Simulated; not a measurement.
# Zn2Na2Sb2, PBE: a self-consistent calculation at fixed positions

Program: an electronic-structure code (development build), plane waves with its own PAW datasets. The cell matches entry 7221369 of the Crystallography Open Database, at 1.003 times its volume per atom.

## Input

Lengths are in Å, energies in eV and positions fractional. Keys for the starting density, mixing and convergence are left out.

```yaml
crystal:
  lattice:
    - [4.445084, 0.0, 0.0]
    - [0.0, 4.445084, 0.0]
    - [0.0, 0.0, 7.498576]
  atoms:
    - { symbol: Zn, position: [0.75, 0.25, 0.5] }
    - { symbol: Zn, position: [0.25, 0.75, 0.5] }
    - { symbol: Na, position: [0.25, 0.25, 0.153] }
    - { symbol: Na, position: [0.75, 0.75, 0.847] }
    - { symbol: Sb, position: [0.25, 0.25, 0.721] }
    - { symbol: Sb, position: [0.75, 0.75, 0.279] }
kpoints:
  mp_grid: { grid: [4, 4, 3], shift: [0.0, 0.0, 0.5] }
magnetization:
  spin_polarized: false
scf:
  occupations: { method: methfessel_paxton, width: 0.0122 }
  lower_state_search: "off"
hamiltonian:
  pseudopotentials: { kind: paw }
  xc: pbe
basis:
  ecutwfc: 420
```

## Result

- Free energy: -22581.5818 eV per cell, -3763.5970 eV per atom (its zero depends on the PAW datasets)
- Energy extrapolated to zero smearing: -22581.5817 eV per cell
- Valence electrons: 72
- k-points at the start of the run: 12
- Spin: not polarised

Electrons near each atom are the smooth valence density's integral over a sphere (radii in Å: Zn 1.40, Na 1.40, Sb 1.40). The spheres may overlap, only waves up to 11 Å⁻¹ are summed, and the values aren't ionic charges.

| Atom | Electrons |
|---|---|
| Zn 1 | 11.17 |
| Zn 2 | 11.17 |
| Na 3 | 8.23 |
| Na 4 | 8.23 |
| Sb 5 | 13.19 |
| Sb 6 | 13.19 |

Long-wave Fourier components of the smooth valence density, as its integral over the cell times exp(-iG·r), in electrons:

| h k l | d, Å | Re | Im |
|---|---|---|---|
| 0 0 1 | 7.499 | -17.7 | 0.00 |
| 0 1 1 | 3.824 | 9.10 | 0.00 |
| 0 1 -1 | 3.824 | -9.10 | 0.00 |
| 1 0 1 | 3.824 | 9.10 | 0.00 |
| 1 0 -1 | 3.824 | -9.10 | 0.00 |
| 0 0 2 | 3.749 | -5.91 | 0.00 |
| 1 1 0 | 3.143 | -14.7 | 0.00 |
| 1 -1 0 | 3.143 | 14.7 | 0.00 |
| 1 1 1 | 2.899 | -20.9 | 0.00 |
| 1 1 -1 | 2.899 | -20.9 | 0.00 |
| 1 -1 1 | 2.899 | 20.9 | 0.00 |
| 1 -1 -1 | 2.899 | 20.9 | 0.00 |
| 0 1 2 | 2.866 | -18.3 | 0.00 |
| 0 1 -2 | 2.866 | 18.3 | 0.00 |

This state isn't known to be the ground state.
